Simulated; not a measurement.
# F12Pt2MnCo, PBE: a self-consistent calculation at fixed positions

Program: an electronic-structure code (development build), plane waves with its own PAW datasets. The cell is a stack of two films. It was generated, and needn't be a real material.

## Input

Lengths are in Å, energies in eV and positions fractional. Keys for the starting density, mixing and convergence are left out.

```yaml
crystal:
  lattice:
    - [5.425495, 0.002072, 0.187892]
    - [-2.710851, 4.680878, -0.189669]
    - [0.339008, -0.188754, 9.181165]
  atoms:
    - { symbol: F, position: [0.816928, 0.632548, 0.066522] }
    - { symbol: F, position: [0.452603, 0.854954, 0.059448] }
    - { symbol: F, position: [0.252824, 0.283016, 0.071469] }
    - { symbol: F, position: [0.197147, 0.550238, 0.306158] }
    - { symbol: F, position: [0.553683, 0.306118, 0.305799] }
    - { symbol: F, position: [0.782872, 0.899891, 0.298924] }
    - { symbol: Pt, position: [0.510015, 0.586698, 0.176963] }
    - { symbol: Mn, position: [0.837499, 0.253314, 0.433927] }
    - { symbol: Pt, position: [0.209688, 0.543954, 0.646349] }
    - { symbol: Co, position: [0.909317, 0.919208, 0.874416] }
    - { symbol: F, position: [0.930119, 0.242812, 0.762327] }
    - { symbol: F, position: [0.402766, 0.326706, 0.58551] }
    - { symbol: F, position: [0.316355, 0.114808, 0.942356] }
    - { symbol: F, position: [0.482744, 0.870117, 0.532263] }
    - { symbol: F, position: [0.020891, 0.760983, 0.705387] }
    - { symbol: F, position: [0.450155, 0.690048, 0.811422] }
kpoints:
  mp_grid: { grid: [4, 4, 2], shift: [0.0, 0.0, 0.5] }
magnetization:
  spin_polarized: false
scf:
  occupations: { method: fermi_dirac }
  lower_state_search: "off"
hamiltonian:
  pseudopotentials: { kind: paw }
  xc: pbe
basis:
  ecutwfc: 420
```

## Result

- Free energy: -43752.2094 eV per cell, -2734.5131 eV per atom (its zero depends on the PAW datasets)
- Energy extrapolated to zero smearing: -43751.8388 eV per cell
- Valence electrons: 152
- k-points at the start of the run: 16
- Spin: not polarised

Electrons near each atom are the smooth valence density's integral over a sphere (radii in Å: F 0.96, Pt 1.40, Mn 1.40, Co 1.39). The spheres may overlap, only waves up to 11 Å⁻¹ are summed, and the values aren't ionic charges.

| Atom | Electrons |
|---|---|
| F 1 | 6.77 |
| F 2 | 6.61 |
| F 3 | 6.81 |
| F 4 | 6.71 |
| F 5 | 6.63 |
| F 6 | 6.71 |
| Pt 7 | 17.86 |
| Mn 8 | 13.87 |
| Pt 9 | 17.48 |
| Co 10 | 16.18 |
| F 11 | 6.72 |
| F 12 | 6.66 |
| F 13 | 6.62 |
| F 14 | 6.70 |
| F 15 | 6.73 |
| F 16 | 6.70 |

Long-wave Fourier components of the smooth valence density, as its integral over the cell times exp(-iG·r), in electrons:

| h k l | d, Å | Re | Im |
|---|---|---|---|
| 0 0 1 | 9.158 | 2.68 | 3.58 |
| 1 0 0 | 4.693 | -6.13 | -4.72 |
| 1 -1 0 | 4.681 | 13.8 | 28.8 |
| 0 1 0 | 4.679 | -13.3 | 9.80 |
| 0 0 2 | 4.579 | -8.58 | -4.90 |
| 1 -1 1 | 4.314 | 31.0 | -17.8 |
| 1 0 1 | 4.248 | 11.7 | 25.3 |
| 0 1 -1 | 4.238 | 20.5 | 4.78 |
| 1 0 -1 | 4.108 | -17.6 | -25.1 |
| 0 1 1 | 4.099 | 5.96 | 28.5 |
| 1 -1 -1 | 4.035 | 34.8 | -8.99 |
| 1 -1 2 | 3.417 | -6.94 | -11.6 |
| 1 0 2 | 3.347 | -31.8 | 19.6 |
| 0 1 -2 | 3.342 | 4.55 | -44.4 |

This state isn't known to be the ground state.
